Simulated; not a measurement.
# Rb2PbZn6, a composed functional: a self-consistent calculation at fixed positions

Program: an electronic-structure code (development build), plane waves with its own PAW datasets. The cell is a known structure type with other elements put in, at an estimated volume. It was generated, and needn't be a real material.

## Input

Lengths are in Å, energies in eV and positions fractional. Keys for the starting density, mixing and convergence are left out.

```yaml
crystal:
  lattice:
    - [0.0, 4.633697, 4.633697]
    - [4.633697, 0.0, 4.633697]
    - [4.633697, 4.633697, 0.0]
  atoms:
    - { symbol: Rb, position: [0.25, 0.25, 0.25] }
    - { symbol: Rb, position: [0.75, 0.75, 0.75] }
    - { symbol: Pb, position: [0.0, 0.0, 0.0] }
    - { symbol: Zn, position: [0.76, 0.24, 0.24] }
    - { symbol: Zn, position: [0.24, 0.76, 0.24] }
    - { symbol: Zn, position: [0.24, 0.76, 0.76] }
    - { symbol: Zn, position: [0.76, 0.24, 0.76] }
    - { symbol: Zn, position: [0.24, 0.24, 0.76] }
    - { symbol: Zn, position: [0.76, 0.76, 0.24] }
kpoints:
  mp_grid: { grid: [4, 4, 4], shift: [0.0, 0.0, 0.0] }
magnetization:
  spin_polarized: false
scf:
  occupations: { method: fermi_dirac, width: 0.0636 }
  lower_state_search: "off"
hamiltonian:
  pseudopotentials: { kind: paw }
  xc: { exchange: { rpw86: 0.78, slater: 0.22 }, correlation: lda }
basis:
  ecutwfc: 420
```

## Result

- Free energy: -38695.1608 eV per cell, -4299.4623 eV per atom (its zero depends on the PAW datasets)
- Energy extrapolated to zero smearing: -38695.1395 eV per cell
- Valence electrons: 104
- k-points at the start of the run: 8
- Spin: not polarised

Electrons near each atom are the smooth valence density's integral over a sphere (radii in Å: Rb 1.40, Pb 1.40, Zn 1.40). The spheres may overlap, only waves up to 11 Å⁻¹ are summed, and the values aren't ionic charges.

| Atom | Electrons |
|---|---|
| Rb 1 | 7.55 |
| Rb 2 | 7.55 |
| Pb 3 | 13.30 |
| Zn 4 | 11.43 |
| Zn 5 | 11.43 |
| Zn 6 | 11.43 |
| Zn 7 | 11.43 |
| Zn 8 | 11.43 |
| Zn 9 | 11.43 |

Long-wave Fourier components of the smooth valence density, as its integral over the cell times exp(-iG·r), in electrons:

| h k l | d, Å | Re | Im |
|---|---|---|---|
| 0 0 1 | 5.351 | 15.0 | 0.00 |
| 0 1 0 | 5.351 | 15.0 | 0.00 |
| 1 0 0 | 5.351 | 15.0 | 0.00 |
| 1 1 1 | 5.351 | 15.0 | 0.00 |
| 0 1 1 | 4.634 | 18.6 | 0.00 |
| 1 0 1 | 4.634 | 18.6 | 0.00 |
| 1 1 0 | 4.634 | 18.6 | 0.00 |
| 1 2 1 | 3.276 | 0.09 | 0.00 |
| 2 1 1 | 3.276 | 0.09 | 0.00 |
| 0 1 -1 | 3.276 | 0.09 | 0.00 |
| 1 0 -1 | 3.276 | 0.09 | 0.00 |
| 1 1 2 | 3.276 | 0.09 | 0.00 |
| 1 -1 0 | 3.276 | 0.09 | 0.00 |
| 0 1 2 | 2.794 | 5.97 | 0.00 |

This state isn't known to be the ground state.
